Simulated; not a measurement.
# Bi2Gd6Ni, PBE: a self-consistent calculation at fixed positions

Program: an electronic-structure code (development build), plane waves with its own PAW datasets. The cell is a known structure type with other elements put in, then strained and with its atoms displaced. It was generated, and needn't be a real material.

## Input

Lengths are in Å, energies in eV and positions fractional. Keys for the starting density, mixing and convergence are left out.

```yaml
crystal:
  lattice:
    - [4.169606, 7.227182, -0.013797]
    - [-4.212688, 7.252055, -0.018758]
    - [0.002517, -0.009534, 4.262235]
  atoms:
    - { symbol: Bi, position: [0.693804, 0.648643, 0.502654] }
    - { symbol: Bi, position: [0.337799, 0.337981, 0.536734] }
    - { symbol: Gd, position: [0.781349, 0.253609, 0.533011] }
    - { symbol: Gd, position: [0.245314, 0.983177, 0.52166] }
    - { symbol: Gd, position: [0.027346, 0.751183, 0.489686] }
    - { symbol: Gd, position: [0.386804, 0.615108, 0.993105] }
    - { symbol: Gd, position: [0.574054, 0.028442, 0.980787] }
    - { symbol: Gd, position: [0.991633, 0.400029, 0.008748] }
    - { symbol: Ni, position: [0.025196, 0.005703, 0.000202] }
kpoints:
  mp_grid: { grid: [3, 3, 4], shift: [0.0, 0.5, 0.5] }
magnetization:
  spin_polarized: false
scf:
  occupations: { method: fermi_dirac }
  lower_state_search: "off"
hamiltonian:
  pseudopotentials: { kind: paw }
  xc: pbe
basis:
  ecutwfc: 420
```

## Result

- Free energy: -86588.6446 eV per cell, -9620.9605 eV per atom (its zero depends on the PAW datasets)
- Energy extrapolated to zero smearing: -86586.1859 eV per cell
- Valence electrons: 156
- k-points at the start of the run: 18
- Spin: not polarised

Electrons near each atom are the smooth valence density's integral over a sphere (radii in Å: Bi 1.40, Gd 1.40, Ni 1.38). The spheres may overlap, only waves up to 11 Å⁻¹ are summed, and the values aren't ionic charges.

| Atom | Electrons |
|---|---|
| Bi 1 | 13.06 |
| Bi 2 | 13.06 |
| Gd 3 | 15.92 |
| Gd 4 | 15.96 |
| Gd 5 | 15.91 |
| Gd 6 | 15.88 |
| Gd 7 | 15.83 |
| Gd 8 | 15.89 |
| Ni 9 | 17.54 |

Long-wave Fourier components of the smooth valence density, as its integral over the cell times exp(-iG·r), in electrons:

| h k l | d, Å | Re | Im |
|---|---|---|---|
| 0 1 0 | 7.273 | 8.75 | -1.21 |
| 1 1 0 | 7.239 | 15.1 | -6.87 |
| 1 0 0 | 7.236 | 14.4 | -7.08 |
| 0 0 1 | 4.262 | -5.25 | 7.80 |
| 1 2 0 | 4.193 | 7.90 | 4.29 |
| 1 -1 0 | 4.191 | -2.01 | -4.79 |
| 2 1 0 | 4.172 | 18.3 | -15.6 |
| 0 1 -1 | 3.683 | 2.15 | -5.03 |
| 1 1 -1 | 3.680 | 1.78 | -2.45 |
| 1 0 -1 | 3.674 | -0.22 | 1.06 |
| 0 1 1 | 3.672 | 11.0 | -1.17 |
| 1 0 1 | 3.670 | 0.80 | -6.66 |
| 1 1 1 | 3.666 | 1.43 | 0.19 |
| 0 2 0 | 3.636 | 11.9 | -3.14 |

This state isn't known to be the ground state.
